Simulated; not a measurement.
# Si7Hf4, r2SCAN: a self-consistent calculation at fixed positions

Program: an electronic-structure code (development build), plane waves with its own PAW datasets. The cell is a crystal's, with a point defect. It was generated, and needn't be a real material.

## Input

Lengths are in Å, energies in eV and positions fractional. Keys for the starting density, mixing and convergence are left out.

```yaml
crystal:
  lattice:
    - [3.670718, -0.077066, 0.009372]
    - [1.988252, -7.209798, -0.00415]
    - [-0.018585, -0.008832, -7.131973]
  atoms:
    - { symbol: Si, position: [0.430866, 0.106771, 0.385673] }
    - { symbol: Si, position: [0.412963, 0.117512, 0.906401] }
    - { symbol: Si, position: [0.553288, 0.864877, 0.123258] }
    - { symbol: Si, position: [0.555393, 0.880796, 0.643924] }
    - { symbol: Hf, position: [0.061343, 0.760452, 0.36925] }
    - { symbol: Hf, position: [0.01398, 0.816781, 0.86589] }
    - { symbol: Hf, position: [0.850917, 0.25604, 0.106022] }
    - { symbol: Hf, position: [0.853053, 0.22382, 0.585901] }
    - { symbol: Si, position: [0.814874, 0.46511, 0.837099] }
    - { symbol: Si, position: [0.268488, 0.526706, 0.121642] }
    - { symbol: Si, position: [0.243255, 0.52649, 0.628131] }
kpoints:
  mp_grid: { grid: [5, 3, 3], shift: [0.0, 0.0, 0.0] }
magnetization:
  spin_polarized: false
scf:
  occupations: { method: tetrahedron }
  lower_state_search: "off"
hamiltonian:
  pseudopotentials: { kind: paw }
  xc: r2scan
basis:
  ecutwfc: 500
```

## Result

- Free energy: -67405.6980 eV per cell, -6127.7907 eV per atom (its zero depends on the PAW datasets)
- Valence electrons: 132
- k-points at the start of the run: 23
- Spin: not polarised

Electrons near each atom are the smooth valence density's integral over a sphere (radii in Å: Si 1.40, Hf 1.40). The spheres may overlap, only waves up to 11 Å⁻¹ are summed, and the values aren't ionic charges.

| Atom | Electrons |
|---|---|
| Si 1 | 3.74 |
| Si 2 | 3.74 |
| Si 3 | 3.72 |
| Si 4 | 3.86 |
| Hf 5 | 24.24 |
| Hf 6 | 24.48 |
| Hf 7 | 24.31 |
| Hf 8 | 24.19 |
| Si 9 | 3.74 |
| Si 10 | 3.54 |
| Si 11 | 3.66 |

Long-wave Fourier components of the smooth valence density, as its integral over the cell times exp(-iG·r), in electrons:

| h k l | d, Å | Re | Im |
|---|---|---|---|
| 0 1 0 | 7.167 | 14.2 | -0.95 |
| 0 0 1 | 7.132 | 0.27 | 0.63 |
| 0 1 1 | 5.062 | -1.06 | 5.43 |
| 0 1 -1 | 5.048 | 1.06 | -6.37 |
| 1 1 0 | 3.590 | 44.2 | 14.4 |
| 0 2 0 | 3.583 | -64.7 | 11.8 |
| 0 0 2 | 3.566 | 9.88 | 0.78 |
| 1 0 0 | 3.518 | 54.5 | 19.7 |
| 1 1 -1 | 3.213 | -0.77 | -3.04 |
| 0 2 1 | 3.205 | -0.38 | 21.4 |
| 1 1 1 | 3.201 | -3.70 | -3.24 |
| 0 2 -1 | 3.198 | 10.3 | 6.44 |
| 0 1 2 | 3.196 | -62.5 | -8.39 |
| 0 1 -2 | 3.189 | 64.9 | -24.7 |

This state isn't known to be the ground state.
